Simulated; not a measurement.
# Lu2S4Rb2, r2SCAN: a self-consistent calculation at fixed positions

Program: an electronic-structure code (development build), plane waves with its own PAW datasets. The cell is strained, with displaced atoms. It was generated, and needn't be a real material.

## Input

Lengths are in Å, energies in eV and positions fractional. Keys for the starting density, mixing and convergence are left out.

```yaml
crystal:
  lattice:
    - [6.139148, 3.594019, 0.0263]
    - [-2.05651, 3.611561, 0.011554]
    - [2.060446, 1.231575, 7.891755]
  atoms:
    - { symbol: Lu, position: [0.995427, 0.531253, 0.512336] }
    - { symbol: Lu, position: [0.501157, 0.054859, 0.514663] }
    - { symbol: S, position: [0.309028, 0.50255, 0.680904] }
    - { symbol: S, position: [0.760275, 0.05213, 0.724341] }
    - { symbol: S, position: [0.256904, 0.027848, 0.303714] }
    - { symbol: S, position: [0.739147, 0.55498, 0.291717] }
    - { symbol: Rb, position: [0.985441, 0.028296, 0.013452] }
    - { symbol: Rb, position: [0.541423, 0.470031, 0.991278] }
kpoints:
  mp_grid: { grid: [3, 4, 3], shift: [0.0, 0.0, 0.0] }
magnetization:
  spin_polarized: false
scf:
  occupations: { method: fermi_dirac }
  lower_state_search: "off"
hamiltonian:
  pseudopotentials: { kind: paw }
  xc: r2scan
basis:
  ecutwfc: 500
```

## Result

- Free energy: -39681.8920 eV per cell, -4960.2365 eV per atom (its zero depends on the PAW datasets)
- Energy extrapolated to zero smearing: -39681.8920 eV per cell
- Valence electrons: 92
- k-points at the start of the run: 19
- Spin: not polarised

Electrons near each atom are the smooth valence density's integral over a sphere (radii in Å: Lu 1.40, S 1.32, Rb 1.40). The spheres may overlap, only waves up to 11 Å⁻¹ are summed, and the values aren't ionic charges.

| Atom | Electrons |
|---|---|
| Lu 1 | 22.54 |
| Lu 2 | 22.73 |
| S 3 | 5.42 |
| S 4 | 5.35 |
| S 5 | 5.28 |
| S 6 | 5.31 |
| Rb 7 | 7.47 |
| Rb 8 | 7.51 |

Long-wave Fourier components of the smooth valence density, as its integral over the cell times exp(-iG·r), in electrons:

| h k l | d, Å | Re | Im |
|---|---|---|---|
| 0 0 1 | 7.883 | -37.1 | 3.52 |
| 1 0 0 | 6.798 | -2.02 | 3.73 |
| 1 0 1 | 6.115 | 0.38 | 1.14 |
| 1 0 -1 | 4.530 | 1.58 | 4.60 |
| 0 1 0 | 4.156 | -0.80 | -5.57 |
| 1 0 2 | 3.952 | 0.15 | 0.73 |
| 0 0 2 | 3.941 | 36.6 | -6.70 |
| 0 1 1 | 3.684 | 3.42 | 0.43 |
| 0 1 -1 | 3.668 | -0.60 | 1.33 |
| 1 1 0 | 3.561 | -24.8 | 8.45 |
| 1 -1 0 | 3.530 | -24.1 | -11.1 |
| 2 0 1 | 3.521 | -26.6 | 0.38 |
| 1 1 1 | 3.458 | 31.9 | -9.21 |
| 1 -1 1 | 3.416 | 32.4 | 4.77 |

This state isn't known to be the ground state.
